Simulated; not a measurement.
# Nd3Ga, PBE +U: a self-consistent calculation at fixed positions

Program: an electronic-structure code (development build), plane waves with its own PAW datasets. The cell matches entry 1523112 of the Crystallography Open Database, at 1.024 times its volume per atom.

## Input

Lengths are in Å, energies in eV and positions fractional. Keys for the starting density, mixing and convergence are left out.

```yaml
crystal:
  lattice:
    - [5.47217076, 0.0, 0.0]
    - [0.0, 5.47217076, 0.0]
    - [0.0, 0.0, 5.47217076]
  atoms:
    - { symbol: Nd, position: [0.0, 0.5, 0.5] }
    - { symbol: Nd, position: [0.5, 0.0, 0.5] }
    - { symbol: Nd, position: [0.5, 0.5, 0.0] }
    - { symbol: Ga, position: [0.0, 0.0, 0.0] }
kpoints:
  mp_grid: { grid: [4, 4, 4], shift: [0.5, 0.5, 0.5] }
magnetization:
  spin_polarized: true
scf:
  occupations: { method: fermi_dirac }
hamiltonian:
  pseudopotentials: { kind: paw }
  xc: pbe
  hubbard:
    projectors: all-electron-ortho-atomic
    sites: [{ species: Nd, l: f, u_eff: 6.31 }]
basis:
  ecutwfc: 420
```

## Result

- Free energy: -25773.4104 eV per cell, -6443.3526 eV per atom (its zero depends on the PAW datasets)
- Energy extrapolated to zero smearing: -25773.3217 eV per cell
- Valence electrons: 55
- k-points at the start of the run: 32 (the crystal's symmetry wasn't imposed)
- Spin: collinear
- Total spin moment of the cell: about 13.2 μB

Electrons near each atom are the smooth valence density's integral over a sphere (radii in Å: Nd 1.40, Ga 1.40). The spheres may overlap, only waves up to 11 Å⁻¹ are summed, and the values aren't ionic charges. The spin moments are the program's own, from other spheres that don't overlap.

| Atom | Electrons | Spin moment, μB |
|---|---|---|
| Nd 1 | 11.65 | 4.11 |
| Nd 2 | 11.65 | 4.11 |
| Nd 3 | 11.65 | 4.11 |
| Ga 4 | 11.68 | 0.10 |

Long-wave Fourier components of the smooth valence density, as its integral over the cell times exp(-iG·r), in electrons:

| h k l | d, Å | Re | Im |
|---|---|---|---|
| 0 0 1 | 5.472 | 0.74 | 0.00 |
| 0 1 0 | 5.472 | 0.74 | 0.00 |
| 1 0 0 | 5.472 | 0.74 | 0.00 |
| 0 1 1 | 3.869 | 1.69 | 0.00 |
| 0 1 -1 | 3.869 | 1.69 | 0.00 |
| 1 0 1 | 3.869 | 1.69 | 0.00 |
| 1 0 -1 | 3.869 | 1.69 | 0.00 |
| 1 1 0 | 3.869 | 1.69 | 0.00 |
| 1 -1 0 | 3.869 | 1.69 | 0.00 |
| 1 1 1 | 3.159 | 30.7 | 0.00 |
| 1 1 -1 | 3.159 | 30.7 | 0.00 |
| 1 -1 1 | 3.159 | 30.7 | 0.00 |
| 1 -1 -1 | 3.159 | 30.7 | 0.00 |
| 0 0 2 | 2.736 | 26.7 | 0.00 |

This state isn't known to be the ground state. An open f shell has many self-consistent states, and a run often ends in a higher one.
